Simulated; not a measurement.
# As4Pa2, PBE: a self-consistent calculation at fixed positions

Program: an electronic-structure code (development build), plane waves with its own PAW datasets. The cell matches entry 8000223 of the Crystallography Open Database, at 1.004 times its volume per atom.

## Input

Lengths are in Å, energies in eV and positions fractional. Keys for the starting density, mixing and convergence are left out.

```yaml
crystal:
  lattice:
    - [3.973698, 0.0, 0.0]
    - [0.0, 3.973698, 0.0]
    - [0.0, 0.0, 8.13867]
  atoms:
    - { symbol: As, position: [0.0, 0.5, 0.33] }
    - { symbol: As, position: [0.5, 0.0, 0.67] }
    - { symbol: As, position: [0.0, 0.0, 0.0] }
    - { symbol: As, position: [0.5, 0.5, 0.0] }
    - { symbol: Pa, position: [0.0, 0.5, 0.735] }
    - { symbol: Pa, position: [0.5, 0.0, 0.265] }
kpoints:
  mp_grid: { grid: [5, 5, 3], shift: [0.5, 0.5, 0.5] }
magnetization:
  spin_polarized: false
scf:
  occupations: { method: fermi_dirac }
  lower_state_search: "off"
hamiltonian:
  pseudopotentials: { kind: paw }
  xc: pbe
basis:
  ecutwfc: 420
```

## Result

- Free energy: -46725.3561 eV per cell, -7787.5593 eV per atom (its zero depends on the PAW datasets)
- Energy extrapolated to zero smearing: -46725.2908 eV per cell
- Valence electrons: 86
- k-points at the start of the run: 12
- Spin: not polarised

Electrons near each atom are the smooth valence density's integral over a sphere (radii in Å: As 1.40, Pa 1.40). The spheres may overlap, only waves up to 11 Å⁻¹ are summed, and the values aren't ionic charges.

| Atom | Electrons |
|---|---|
| As 1 | 14.27 |
| As 2 | 14.27 |
| As 3 | 14.20 |
| As 4 | 14.20 |
| Pa 5 | 9.76 |
| Pa 6 | 9.76 |

Long-wave Fourier components of the smooth valence density, as its integral over the cell times exp(-iG·r), in electrons:

| h k l | d, Å | Re | Im |
|---|---|---|---|
| 0 0 1 | 8.139 | 12.5 | 0.00 |
| 0 0 2 | 4.069 | -3.34 | 0.00 |
| 0 1 1 | 3.571 | 0.00 | 7.41 |
| 0 1 -1 | 3.571 | 0.00 | -7.41 |
| 1 0 1 | 3.571 | 0.00 | -7.41 |
| 1 0 -1 | 3.571 | 0.00 | 7.41 |
| 0 1 2 | 2.843 | 0.00 | -15.0 |
| 0 1 -2 | 2.843 | 0.00 | 15.0 |
| 1 0 2 | 2.843 | 0.00 | 15.0 |
| 1 0 -2 | 2.843 | 0.00 | -15.0 |
| 1 1 0 | 2.810 | -8.12 | 0.00 |
| 1 -1 0 | 2.810 | -8.12 | 0.00 |
| 0 0 3 | 2.713 | 39.5 | 0.00 |
| 1 1 1 | 2.656 | 28.0 | 0.00 |

This state isn't known to be the ground state.
